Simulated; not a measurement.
# Co4I8, a composed functional: a self-consistent calculation at fixed positions

Program: an electronic-structure code (development build), plane waves with its own PAW datasets. The cell is a slab in vacuum. It was generated, and needn't be a real material.

## Input

Lengths are in Å, energies in eV and positions fractional. Keys for the starting density, mixing and convergence are left out.

```yaml
crystal:
  lattice:
    - [7.03818, 0.0, 0.0]
    - [-0.095283, -6.337111, 0.0]
    - [0.0, 0.0, 23.14392414]
  atoms:
    - { symbol: Co, position: [0.255803, 0.999324, 0.36726702] }
    - { symbol: Co, position: [0.727683, 0.96241, 0.45935006] }
    - { symbol: Co, position: [0.250095, 0.969414, 0.52932036] }
    - { symbol: Co, position: [0.704646, 0.922524, 0.63273298] }
    - { symbol: I, position: [0.548963, 0.24239, 0.36852303] }
    - { symbol: I, position: [0.008751, 0.249764, 0.43570342] }
    - { symbol: I, position: [0.617301, 0.220208, 0.53726602] }
    - { symbol: I, position: [0.040396, 0.245547, 0.61886928] }
    - { symbol: I, position: [0.894032, 0.780288, 0.36830293] }
    - { symbol: I, position: [0.431583, 0.778969, 0.43595326] }
    - { symbol: I, position: [0.899202, 0.678767, 0.54716454] }
    - { symbol: I, position: [0.350707, 0.717008, 0.61002198] }
kpoints:
  mp_grid: { grid: [3, 3, 1], shift: [0.5, 0.5, 0.0] }
magnetization:
  spin_polarized: false
scf:
  occupations: { method: fermi_dirac }
  lower_state_search: "off"
hamiltonian:
  pseudopotentials: { kind: paw }
  xc: { exchange: r2scan, correlation: pbesol }
efield:
  axis: 3
  dipole_correction: true
basis:
  ecutwfc: 500
```

## Result

- Free energy: -80838.7238 eV per cell, -6736.5603 eV per atom (its zero depends on the PAW datasets)
- Energy extrapolated to zero smearing: -80838.4437 eV per cell
- Valence electrons: 204
- k-points at the start of the run: 5
- Spin: not polarised

Electrons near each atom are the smooth valence density's integral over a sphere (radii in Å: Co 1.39, I 1.40). The spheres may overlap, only waves up to 11 Å⁻¹ are summed, and the values aren't ionic charges.

| Atom | Electrons |
|---|---|
| Co 1 | 16.24 |
| Co 2 | 16.43 |
| Co 3 | 15.98 |
| Co 4 | 15.82 |
| I 5 | 15.10 |
| I 6 | 15.06 |
| I 7 | 15.08 |
| I 8 | 15.05 |
| I 9 | 15.08 |
| I 10 | 15.17 |
| I 11 | 15.02 |
| I 12 | 15.09 |

Long-wave Fourier components of the smooth valence density, as the integral over the cell of the density times exp(-iG·r), in electrons:

| h k l | d, Å | Re | Im |
|---|---|---|---|
| 0 0 1 | 23.144 | -167 | -8.16 |
| 0 0 2 | 11.572 | 79.0 | 9.40 |
| 0 0 3 | 7.715 | 9.59 | -2.88 |
| 1 0 0 | 7.037 | -1.60 | 9.13 |
| 1 0 1 | 6.733 | -1.64 | -3.97 |
| 1 0 -1 | 6.733 | 4.29 | -12.5 |
| 0 1 0 | 6.337 | 59.9 | 11.9 |
| 0 1 1 | 6.112 | -53.7 | -18.7 |
| 0 1 -1 | 6.112 | -43.8 | -0.95 |
| 1 0 2 | 6.013 | 1.68 | 0.46 |
| 1 0 -2 | 6.013 | -3.32 | 12.7 |
| 0 0 4 | 5.786 | -54.5 | -5.77 |
| 0 1 2 | 5.558 | 29.7 | 18.4 |
| 0 1 -2 | 5.558 | 15.4 | -8.92 |

This state isn't known to be the ground state. Spin polarisation was switched off, and a magnetic state may lie much lower.
